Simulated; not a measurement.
# O9BaTa2Rb2, a composed functional: a self-consistent calculation at fixed positions

Program: an electronic-structure code (development build), plane waves with its own PAW datasets. The cell is a slab in vacuum. It was generated, and needn't be a real material.

## Input

Lengths are in Å, energies in eV and positions fractional. Keys for the starting density, mixing and convergence are left out.

```yaml
crystal:
  lattice:
    - [4.282962, 0.0, 0.0]
    - [0.038363, 4.19443, 0.0]
    - [0.0, 0.0, 28.36897308]
  atoms:
    - { symbol: O, position: [0.549338, 0.547736, 0.45407165] }
    - { symbol: O, position: [0.089512, 0.082174, 0.61472943] }
    - { symbol: Ba, position: [0.05433, 0.036501, 0.30366871] }
    - { symbol: Ta, position: [0.594698, 0.5961, 0.38554722] }
    - { symbol: Ta, position: [0.123225, 0.041697, 0.69425819] }
    - { symbol: O, position: [0.533163, 0.503769, 0.29962311] }
    - { symbol: O, position: [0.05891, 0.588542, 0.53243343] }
    - { symbol: O, position: [0.573714, 0.072079, 0.53274458] }
    - { symbol: O, position: [0.059933, 0.525684, 0.37034711] }
    - { symbol: O, position: [0.543298, 0.058452, 0.37596712] }
    - { symbol: O, position: [0.607984, 0.10292, 0.69585487] }
    - { symbol: O, position: [0.127402, 0.54026, 0.70037689] }
    - { symbol: Rb, position: [0.590361, 0.576092, 0.58515559] }
    - { symbol: Rb, position: [0.066118, 0.045266, 0.49151035] }
kpoints:
  mp_grid: { grid: [4, 4, 1], shift: [0.5, 0.0, 0.0] }
magnetization:
  spin_polarized: false
scf:
  occupations: { method: gaussian, width: 0.0707 }
  lower_state_search: "off"
hamiltonian:
  pseudopotentials: { kind: paw }
  xc: { exchange: { rpw86: 0.35, pbe: 0.65 }, correlation: pbe }
efield:
  axis: 3
  dipole_correction: true
  amplitude: 0.076
basis:
  ecutwfc: 420
```

## Result

- Free energy: -37566.1695 eV per cell, -2683.2978 eV per atom (its zero depends on the PAW datasets)
- Energy extrapolated to zero smearing: -37566.1397 eV per cell
- Valence electrons: 108
- k-points at the start of the run: 8
- Spin: not polarised

Electrons near each atom are the smooth valence density's integral over a sphere (radii in Å: O 0.95, Ba 1.40, Ta 1.40, Rb 1.40). The spheres may overlap, only waves up to 11 Å⁻¹ are summed, and the values aren't ionic charges.

| Atom | Electrons |
|---|---|
| O 1 | 5.50 |
| O 2 | 5.33 |
| Ba 3 | 7.32 |
| Ta 4 | 11.18 |
| Ta 5 | 10.80 |
| O 6 | 5.47 |
| O 7 | 5.30 |
| O 8 | 5.29 |
| O 9 | 5.62 |
| O 10 | 5.65 |
| O 11 | 5.55 |
| O 12 | 5.59 |
| Rb 13 | 7.53 |
| Rb 14 | 7.60 |

Long-wave Fourier components of the smooth valence density, as its integral over the cell times exp(-iG·r), in electrons:

| h k l | d, Å | Re | Im |
|---|---|---|---|
| 0 0 1 | 28.369 | -70.0 | 0.13 |
| 0 0 2 | 14.184 | -0.35 | 4.35 |
| 0 0 3 | 9.456 | 29.5 | -8.09 |
| 0 0 4 | 7.092 | -5.76 | 1.64 |
| 0 0 5 | 5.674 | -19.4 | 13.7 |
| 0 0 6 | 4.728 | 10.7 | -23.6 |
| 1 0 0 | 4.283 | -1.87 | -2.73 |
| 1 0 1 | 4.235 | 12.5 | 10.5 |
| 1 0 -1 | 4.235 | -4.72 | -12.8 |
| 0 1 0 | 4.194 | -0.17 | -0.80 |
| 0 1 1 | 4.149 | 8.45 | 11.5 |
| 0 1 -1 | 4.149 | -3.13 | -15.1 |
| 1 0 2 | 4.100 | -13.7 | -5.98 |
| 1 0 -2 | 4.100 | 2.38 | 19.3 |

This state isn't known to be the ground state.
